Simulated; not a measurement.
# Ba2O6NaOs, PBE: a self-consistent calculation at fixed positions

Program: an electronic-structure code (development build), plane waves with its own PAW datasets. The cell is strained, with displaced atoms. It was generated, and needn't be a real material.

## Input

Lengths are in Å, energies in eV and positions fractional. Keys for the starting density, mixing and convergence are left out.

```yaml
crystal:
  lattice:
    - [-0.128879, 4.118743, 3.9752]
    - [4.014678, -0.075934, 3.922255]
    - [3.973025, 4.024145, -0.034281]
  atoms:
    - { symbol: Ba, position: [0.270205, 0.251367, 0.227701] }
    - { symbol: Ba, position: [0.734665, 0.737684, 0.769499] }
    - { symbol: O, position: [0.763368, 0.223111, 0.229768] }
    - { symbol: O, position: [0.221792, 0.750222, 0.239281] }
    - { symbol: O, position: [0.221304, 0.768475, 0.791996] }
    - { symbol: O, position: [0.763965, 0.243292, 0.765831] }
    - { symbol: O, position: [0.231348, 0.213842, 0.768315] }
    - { symbol: O, position: [0.796123, 0.772448, 0.21192] }
    - { symbol: Na, position: [0.511377, 0.47525, 0.506202] }
    - { symbol: Os, position: [0.031605, 0.988288, 0.978167] }
kpoints:
  mp_grid: { grid: [4, 4, 4], shift: [0.5, 0.0, 0.5] }
magnetization:
  spin_polarized: false
scf:
  occupations: { method: fermi_dirac }
  lower_state_search: "off"
hamiltonian:
  pseudopotentials: { kind: paw }
  xc: pbe
basis:
  ecutwfc: 420
```

## Result

- Free energy: -28177.2787 eV per cell, -2817.7279 eV per atom (its zero depends on the PAW datasets)
- Energy extrapolated to zero smearing: -28177.2030 eV per cell
- Valence electrons: 81
- k-points at the start of the run: 32
- Spin: not polarised

Electrons near each atom are the smooth valence density's integral over a sphere (radii in Å: Ba 1.40, O 0.95, Na 1.40, Os 1.40). The spheres may overlap, only waves up to 11 Å⁻¹ are summed, and the values aren't ionic charges.

| Atom | Electrons |
|---|---|
| Ba 1 | 7.42 |
| Ba 2 | 7.42 |
| O 3 | 5.70 |
| O 4 | 5.75 |
| O 5 | 5.98 |
| O 6 | 5.69 |
| O 7 | 5.92 |
| O 8 | 5.81 |
| Na 9 | 8.83 |
| Os 10 | 17.37 |

Long-wave Fourier components of the smooth valence density, as the integral over the cell of the density times exp(-iG·r), in electrons:

| h k l | d, Å | Re | Im |
|---|---|---|---|
| 1 0 0 | 4.774 | 7.83 | -1.61 |
| 0 1 0 | 4.690 | 7.58 | -0.31 |
| 0 0 1 | 4.631 | 10.6 | 1.73 |
| 1 1 1 | 4.577 | 11.0 | -0.07 |
| 1 0 1 | 4.107 | 18.4 | -2.20 |
| 0 1 1 | 4.055 | 18.6 | 4.28 |
| 1 1 0 | 3.965 | 19.1 | 0.91 |
| 1 -1 0 | 2.947 | 12.8 | -5.70 |
| 1 0 -1 | 2.866 | 13.0 | -2.36 |
| 2 1 1 | 2.858 | 13.4 | -1.40 |
| 0 1 -1 | 2.847 | 12.7 | 1.56 |
| 1 1 2 | 2.827 | 13.0 | 2.43 |
| 1 2 1 | 2.805 | 13.0 | 2.20 |
| 2 0 1 | 2.502 | 0.92 | -1.13 |

This state isn't known to be the ground state.
